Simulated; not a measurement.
# Ga2Br2Bi2, r2SCAN: a self-consistent calculation at fixed positions

Program: an electronic-structure code (development build), plane waves with its own PAW datasets. The cell is a known structure type with other elements put in, at an estimated volume. It was generated, and needn't be a real material.

## Input

Lengths are in Å, energies in eV and positions fractional. Keys for the starting density, mixing and convergence are left out.

```yaml
crystal:
  lattice:
    - [4.051828, 0.0, 0.0]
    - [0.0, 4.051828, 0.0]
    - [0.0, 0.0, 8.357734]
  atoms:
    - { symbol: Ga, position: [0.0, 0.0, 0.0] }
    - { symbol: Ga, position: [0.5, 0.5, 0.0] }
    - { symbol: Br, position: [0.0, 0.5, 0.653] }
    - { symbol: Br, position: [0.5, 0.0, 0.347] }
    - { symbol: Bi, position: [0.0, 0.5, 0.154] }
    - { symbol: Bi, position: [0.5, 0.0, 0.846] }
kpoints:
  mp_grid: { grid: [5, 5, 2], shift: [0.5, 0.5, 0.5] }
magnetization:
  spin_polarized: false
scf:
  occupations: { method: fermi_dirac }
  lower_state_search: "off"
hamiltonian:
  pseudopotentials: { kind: paw }
  xc: r2scan
basis:
  ecutwfc: 500
```

## Result

- Free energy: -37982.4570 eV per cell, -6330.4095 eV per atom (its zero depends on the PAW datasets)
- Energy extrapolated to zero smearing: -37982.4239 eV per cell
- Valence electrons: 70
- k-points at the start of the run: 6
- Spin: not polarised

Electrons near each atom are the smooth valence density's integral over a sphere (radii in Å: Ga 1.40, Br 1.40, Bi 1.40). The spheres may overlap, only waves up to 11 Å⁻¹ are summed, and the values aren't ionic charges.

| Atom | Electrons |
|---|---|
| Ga 1 | 12.91 |
| Ga 2 | 12.91 |
| Br 3 | 6.06 |
| Br 4 | 6.06 |
| Bi 5 | 13.27 |
| Bi 6 | 13.27 |

Long-wave Fourier components of the smooth valence density, as its integral over the cell times exp(-iG·r), in electrons:

| h k l | d, Å | Re | Im |
|---|---|---|---|
| 0 0 1 | 8.358 | 32.5 | 0.00 |
| 0 0 2 | 4.179 | 10.6 | 0.00 |
| 0 1 1 | 3.646 | 0.00 | 9.15 |
| 0 1 -1 | 3.646 | 0.00 | -9.15 |
| 1 0 1 | 3.646 | 0.00 | -9.15 |
| 1 0 -1 | 3.646 | 0.00 | 9.15 |
| 0 1 2 | 2.909 | 0.00 | 19.4 |
| 0 1 -2 | 2.909 | 0.00 | -19.4 |
| 1 0 2 | 2.909 | 0.00 | -19.4 |
| 1 0 -2 | 2.909 | 0.00 | 19.4 |
| 1 1 0 | 2.865 | -2.45 | 0.00 |
| 1 -1 0 | 2.865 | -2.45 | 0.00 |
| 0 0 3 | 2.786 | 8.10 | 0.00 |
| 1 1 1 | 2.710 | 11.8 | 0.00 |

This state isn't known to be the ground state.
